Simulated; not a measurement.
# Y2Co4, r2SCAN: a self-consistent calculation at fixed positions

Program: an electronic-structure code (development build), plane waves with its own PAW datasets. The cell matches entry 1540801 of the Crystallography Open Database, at 1.047 times its volume per atom.

## Input

Lengths are in Å, energies in eV and positions fractional. Keys for the starting density, mixing and convergence are left out.

```yaml
crystal:
  lattice:
    - [0.0, 3.66264542, 3.66264542]
    - [3.66264542, 0.0, 3.66264542]
    - [3.66264542, 3.66264542, 0.0]
  atoms:
    - { symbol: "Y", position: [0.0, 0.0, 0.0] }
    - { symbol: "Y", position: [0.25, 0.25, 0.25] }
    - { symbol: Co, position: [0.625, 0.625, 0.625] }
    - { symbol: Co, position: [0.125, 0.625, 0.625] }
    - { symbol: Co, position: [0.625, 0.625, 0.125] }
    - { symbol: Co, position: [0.625, 0.125, 0.625] }
kpoints:
  mp_grid: { grid: [4, 4, 4], shift: [0.0, 0.0, 0.0] }
magnetization:
  spin_polarized: false
scf:
  occupations: { method: methfessel_paxton, width: 0.0199 }
  lower_state_search: "off"
hamiltonian:
  pseudopotentials: { kind: paw }
  xc: r2scan
basis:
  ecutwfc: 500
```

## Result

- Free energy: -28244.7585 eV per cell, -4707.4597 eV per atom (its zero depends on the PAW datasets)
- Energy extrapolated to zero smearing: -28244.7584 eV per cell
- Valence electrons: 90
- k-points at the start of the run: 8
- Spin: not polarised

Electrons near each atom are the smooth valence density's integral over a sphere (radii in Å: Y 1.40, Co 1.39). The spheres may overlap, only waves up to 11 Å⁻¹ are summed, and the values aren't ionic charges.

| Atom | Electrons |
|---|---|
| Y 1 | 8.99 |
| Y 2 | 8.99 |
| Co 3 | 16.66 |
| Co 4 | 16.66 |
| Co 5 | 16.66 |
| Co 6 | 16.66 |

Long-wave Fourier components of the smooth valence density, as its integral over the cell times exp(-iG·r), in electrons:

| h k l | d, Å | Re | Im |
|---|---|---|---|
| 0 1 0 | 4.229 | -13.3 | 13.3 |
| 1 0 0 | 4.229 | -13.3 | 13.3 |
| 0 0 1 | 4.229 | -13.3 | 13.3 |
| 1 1 1 | 4.229 | -13.3 | -13.3 |
| 1 -1 0 | 2.590 | 8.60 | 0.00 |
| 0 1 -1 | 2.590 | 8.60 | 0.00 |
| 1 0 -1 | 2.590 | 8.60 | 0.00 |
| 1 2 1 | 2.590 | 8.60 | 0.00 |
| 2 1 1 | 2.590 | 8.60 | 0.00 |
| 1 1 2 | 2.590 | 8.60 | 0.00 |
| 0 2 1 | 2.209 | 18.1 | 18.1 |
| 1 1 -1 | 2.209 | 18.1 | -18.1 |
| 1 2 0 | 2.209 | 18.1 | 18.1 |
| 1 -1 1 | 2.209 | 18.1 | -18.1 |

This state isn't known to be the ground state.
